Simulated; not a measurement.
# Lu6Sb2Fe, PBE: a self-consistent calculation at fixed positions

Program: an electronic-structure code (development build), plane waves with its own PAW datasets. The cell is strained, with displaced atoms. It was generated, and needn't be a real material.

## Input

Lengths are in Å, energies in eV and positions fractional. Keys for the starting density, mixing and convergence are left out.

```yaml
crystal:
  lattice:
    - [7.986823, 0.225766, -0.108632]
    - [-3.797892, 6.623072, 0.084455]
    - [-0.055956, 0.017926, 4.003683]
  atoms:
    - { symbol: Lu, position: [0.590833, 0.997216, 0.507036] }
    - { symbol: Lu, position: [0.384424, 0.389492, 0.502549] }
    - { symbol: Lu, position: [0.989764, 0.609198, 0.497459] }
    - { symbol: Sb, position: [0.314813, 0.659405, 0.002439] }
    - { symbol: Sb, position: [0.663899, 0.331705, 0.029096] }
    - { symbol: Lu, position: [0.236145, 0.969408, 0.963141] }
    - { symbol: Lu, position: [0.769553, 0.783992, 0.989075] }
    - { symbol: Lu, position: [0.991128, 0.237744, 0.994618] }
    - { symbol: Fe, position: [0.002278, 0.015836, 0.478062] }
kpoints:
  mp_grid: { grid: [3, 3, 5], shift: [0.0, 0.5, 0.5] }
magnetization:
  spin_polarized: false
scf:
  occupations: { method: fermi_dirac }
  lower_state_search: "off"
hamiltonian:
  pseudopotentials: { kind: paw }
  xc: pbe
basis:
  ecutwfc: 420
```

## Result

- Free energy: -105848.0621 eV per cell, -11760.8958 eV per atom (its zero depends on the PAW datasets)
- Energy extrapolated to zero smearing: -105847.9340 eV per cell
- Valence electrons: 196
- k-points at the start of the run: 23
- Spin: not polarised

Electrons near each atom are the smooth valence density's integral over a sphere (radii in Å: Lu 1.40, Sb 1.40, Fe 1.40). The spheres may overlap, only waves up to 11 Å⁻¹ are summed, and the values aren't ionic charges.

| Atom | Electrons |
|---|---|
| Lu 1 | 22.87 |
| Lu 2 | 22.82 |
| Lu 3 | 22.90 |
| Sb 4 | 13.40 |
| Sb 5 | 13.32 |
| Lu 6 | 23.03 |
| Lu 7 | 23.00 |
| Lu 8 | 23.05 |
| Fe 9 | 15.77 |

Long-wave Fourier components of the smooth valence density, as its integral over the cell times exp(-iG·r), in electrons:

| h k l | d, Å | Re | Im |
|---|---|---|---|
| 1 0 0 | 7.040 | 17.1 | -1.19 |
| 0 1 0 | 6.728 | 17.9 | 2.30 |
| 1 -1 0 | 6.694 | 8.89 | 0.75 |
| 1 1 0 | 4.009 | -5.68 | 9.90 |
| 0 0 1 | 4.002 | 8.03 | 3.44 |
| 2 -1 0 | 3.987 | -5.01 | -2.88 |
| 1 -2 0 | 3.817 | -13.9 | 9.62 |
| 2 0 0 | 3.520 | 11.3 | 5.40 |
| 1 0 -1 | 3.509 | 7.96 | 2.72 |
| 1 -1 -1 | 3.479 | 3.16 | 2.76 |
| 0 1 1 | 3.455 | 8.02 | 8.52 |
| 1 0 1 | 3.451 | 16.1 | 1.19 |
| 0 1 -1 | 3.425 | 13.4 | -0.64 |
| 1 -1 1 | 3.393 | 6.17 | 2.63 |

This state isn't known to be the ground state.
